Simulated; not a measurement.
# Tm2Si2, r2SCAN: a self-consistent calculation at fixed positions

Program: an electronic-structure code (development build), plane waves with its own PAW datasets. The cell is a known structure type with other elements put in, then strained and with its atoms displaced. It was generated, and needn't be a real material.

## Input

Lengths are in Å, energies in eV and positions fractional. Keys for the starting density, mixing and convergence are left out.

```yaml
crystal:
  lattice:
    - [2.024492, 3.378099, -0.098417]
    - [-2.011703, 3.370715, -0.082354]
    - [-0.019412, -0.126125, 5.020181]
  atoms:
    - { symbol: Tm, position: [0.304807, 0.350014, 0.295469] }
    - { symbol: Tm, position: [0.674274, 0.665692, 0.716144] }
    - { symbol: Si, position: [0.039553, 0.979475, 0.972571] }
    - { symbol: Si, position: [0.014351, 0.989536, 0.515167] }
kpoints:
  mp_grid: { grid: [5, 5, 4], shift: [0.0, 0.0, 0.0] }
magnetization:
  spin_polarized: true
scf:
  occupations: { method: tetrahedron }
hamiltonian:
  pseudopotentials: { kind: paw }
  xc: r2scan
basis:
  ecutwfc: 500
```

## Result

- Free energy: -27122.4559 eV per cell, -6780.6140 eV per atom (its zero depends on the PAW datasets)
- Valence electrons: 54
- k-points at the start of the run: 51
- Spin: collinear
- Total spin moment of the cell: about 4.0 μB

Electrons near each atom are the smooth valence density's integral over a sphere (radii in Å: Tm 1.40, Si 1.40). The spheres may overlap, only waves up to 11 Å⁻¹ are summed, and the values aren't ionic charges. The spin moments are the program's own, from other spheres that don't overlap.

| Atom | Electrons | Spin moment, μB |
|---|---|---|
| Tm 1 | 21.23 | 1.89 |
| Tm 2 | 21.38 | 1.89 |
| Si 3 | 3.85 | 0.01 |
| Si 4 | 4.34 | 0.02 |

Long-wave Fourier components of the smooth valence density, as its integral over the cell times exp(-iG·r), in electrons:

| h k l | d, Å | Re | Im |
|---|---|---|---|
| 0 0 1 | 5.015 | -9.73 | 1.08 |
| 1 0 0 | 3.468 | -10.3 | -1.44 |
| 0 1 0 | 3.458 | -15.3 | 1.30 |
| 1 1 0 | 3.371 | -15.4 | -0.57 |
| 1 0 -1 | 2.898 | 29.9 | 2.60 |
| 0 1 -1 | 2.874 | 28.8 | -0.62 |
| 1 1 -1 | 2.867 | -20.5 | -1.46 |
| 0 1 1 | 2.821 | -20.4 | 2.05 |
| 1 0 1 | 2.809 | -23.8 | -0.56 |
| 1 1 1 | 2.733 | 27.8 | -0.38 |
| 0 0 2 | 2.507 | -23.1 | 1.88 |
| 1 0 -2 | 2.065 | -1.90 | -0.32 |
| 1 1 -2 | 2.064 | 20.9 | 1.81 |
| 0 1 -2 | 2.050 | 2.01 | 0.06 |

This state isn't known to be the ground state. An open f shell has many self-consistent states, and a run often ends in a higher one.
